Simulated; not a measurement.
# Ir2P, a composed functional: a self-consistent calculation at fixed positions

Program: an electronic-structure code (development build), plane waves with its own PAW datasets. The cell matches entry 1011371 of the Crystallography Open Database, at 1.044 times its volume per atom.

## Input

Lengths are in Å, energies in eV and positions fractional. Keys for the starting density, mixing and convergence are left out.

```yaml
crystal:
  lattice:
    - [0.0, 2.8075252, 2.8075252]
    - [2.8075252, 0.0, 2.8075252]
    - [2.8075252, 2.8075252, 0.0]
  atoms:
    - { symbol: Ir, position: [0.25, 0.25, 0.25] }
    - { symbol: Ir, position: [0.75, 0.75, 0.75] }
    - { symbol: P, position: [0.0, 0.0, 0.0] }
kpoints:
  mp_grid: { grid: [3, 3, 3], shift: [0, 0, 0] }
magnetization:
  spin_polarized: false
scf:
  occupations: { method: fermi_dirac, width: 0.1089 }
hamiltonian:
  pseudopotentials: { kind: paw }
  xc:
    exchange: pbe
    correlation: pbe
    exx: { coeff: 0.258, omega: 0.276 }
basis:
  ecutwfc: 420
```

## Result

The hybrid ran on the mesh above. Its free energy and density were then corrected to a 6×6×6 mesh, by adding the change that a PBE run showed between the two meshes.

- Free energy: -24631.8066 eV per cell, -8210.6022 eV per atom (its zero depends on the PAW datasets)
- Valence electrons: 39
- k-points at the start of the run: 4
- Spin: not polarised

Electrons near each atom are the smooth valence density's integral over a sphere (radii in Å: Ir 1.40, P 1.39). The spheres may overlap, only waves up to 11 Å⁻¹ are summed, and the values aren't ionic charges.

| Atom | Electrons |
|---|---|
| Ir 1 | 16.26 |
| Ir 2 | 16.26 |
| P 3 | 5.51 |

Long-wave Fourier components of the smooth valence density, as its integral over the cell times exp(-iG·r), in electrons:

| h k l | d, Å | Re | Im |
|---|---|---|---|
| 0 0 1 | 3.242 | 1.97 | 0.00 |
| 0 1 0 | 3.242 | 1.97 | 0.00 |
| 1 0 0 | 3.242 | 1.97 | 0.00 |
| 1 1 1 | 3.242 | 1.97 | 0.00 |
| 0 1 1 | 2.808 | -17.1 | 0.00 |
| 1 0 1 | 2.808 | -17.1 | 0.00 |
| 1 1 0 | 2.808 | -17.1 | 0.00 |
| 0 1 -1 | 1.985 | 11.4 | 0.00 |
| 1 0 -1 | 1.985 | 11.4 | 0.00 |
| 1 1 2 | 1.985 | 11.4 | 0.00 |
| 1 2 1 | 1.985 | 11.4 | 0.00 |
| 1 -1 0 | 1.985 | 11.4 | 0.00 |
| 2 1 1 | 1.985 | 11.4 | 0.00 |
| 0 1 2 | 1.693 | -0.18 | 0.00 |

This state isn't known to be the ground state.
